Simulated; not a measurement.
# Cu2Si2Gd, r2SCAN: a self-consistent calculation at fixed positions

Program: an electronic-structure code (development build), plane waves with its own PAW datasets. The cell is a slab in vacuum. It was generated, and needn't be a real material.

## Input

Lengths are in Å, energies in eV and positions fractional. Keys for the starting density, mixing and convergence are left out.

```yaml
crystal:
  lattice:
    - [3.822296, 0.0, 0.0]
    - [1.835786, -5.517624, 0.0]
    - [0.0, 0.0, 19.70937496]
  atoms:
    - { symbol: Cu, position: [0.73321, 0.573187, 0.47291566] }
    - { symbol: Cu, position: [0.222035, 0.664616, 0.56873315] }
    - { symbol: Si, position: [0.604004, 0.877319, 0.5448201] }
    - { symbol: Si, position: [0.353768, 0.347168, 0.49493885] }
    - { symbol: Gd, position: [0.012884, 0.007071, 0.43126685] }
kpoints:
  mp_grid: { grid: [5, 3, 1], shift: [0.0, 0.0, 0.0] }
magnetization:
  spin_polarized: false
scf:
  occupations: { method: fermi_dirac }
  lower_state_search: standard
hamiltonian:
  pseudopotentials: { kind: paw }
  xc: r2scan
efield:
  axis: 3
  dipole_correction: true
  amplitude: 0.142
basis:
  ecutwfc: 500
```

## Result

- Free energy: -23876.9194 eV per cell, -4775.3839 eV per atom (its zero depends on the PAW datasets)
- Energy extrapolated to zero smearing: -23876.8456 eV per cell
- Valence electrons: 64
- k-points at the start of the run: 8
- Spin: not polarised

Electrons near each atom are the smooth valence density's integral over a sphere (radii in Å: Cu 1.40, Si 1.40, Gd 1.40). The spheres may overlap, only waves up to 11 Å⁻¹ are summed, and the values aren't ionic charges.

| Atom | Electrons |
|---|---|
| Cu 1 | 18.87 |
| Cu 2 | 18.69 |
| Si 3 | 3.45 |
| Si 4 | 3.40 |
| Gd 5 | 15.86 |

Long-wave Fourier components of the smooth valence density, as its integral over the cell times exp(-iG·r), in electrons:

| h k l | d, Å | Re | Im |
|---|---|---|---|
| 0 0 1 | 19.709 | -59.5 | -1.71 |
| 0 0 2 | 9.855 | 47.1 | 3.27 |
| 0 0 3 | 6.570 | -30.0 | -4.73 |
| 0 1 0 | 5.518 | -9.40 | 21.6 |
| 0 1 1 | 5.313 | 4.02 | -26.4 |
| 0 1 -1 | 5.313 | 15.5 | -13.6 |
| 0 0 4 | 4.927 | 12.1 | 6.26 |
| 0 1 2 | 4.814 | -0.62 | 26.5 |
| 0 1 -2 | 4.814 | -20.7 | 4.68 |
| 0 1 3 | 4.225 | -0.25 | -21.6 |
| 0 1 -3 | 4.225 | 23.5 | 2.90 |
| 0 0 5 | 3.942 | 3.18 | -7.99 |
| 0 1 4 | 3.675 | -1.15 | 12.7 |
| 0 1 -4 | 3.675 | -22.8 | -7.40 |

This state isn't known to be the ground state.
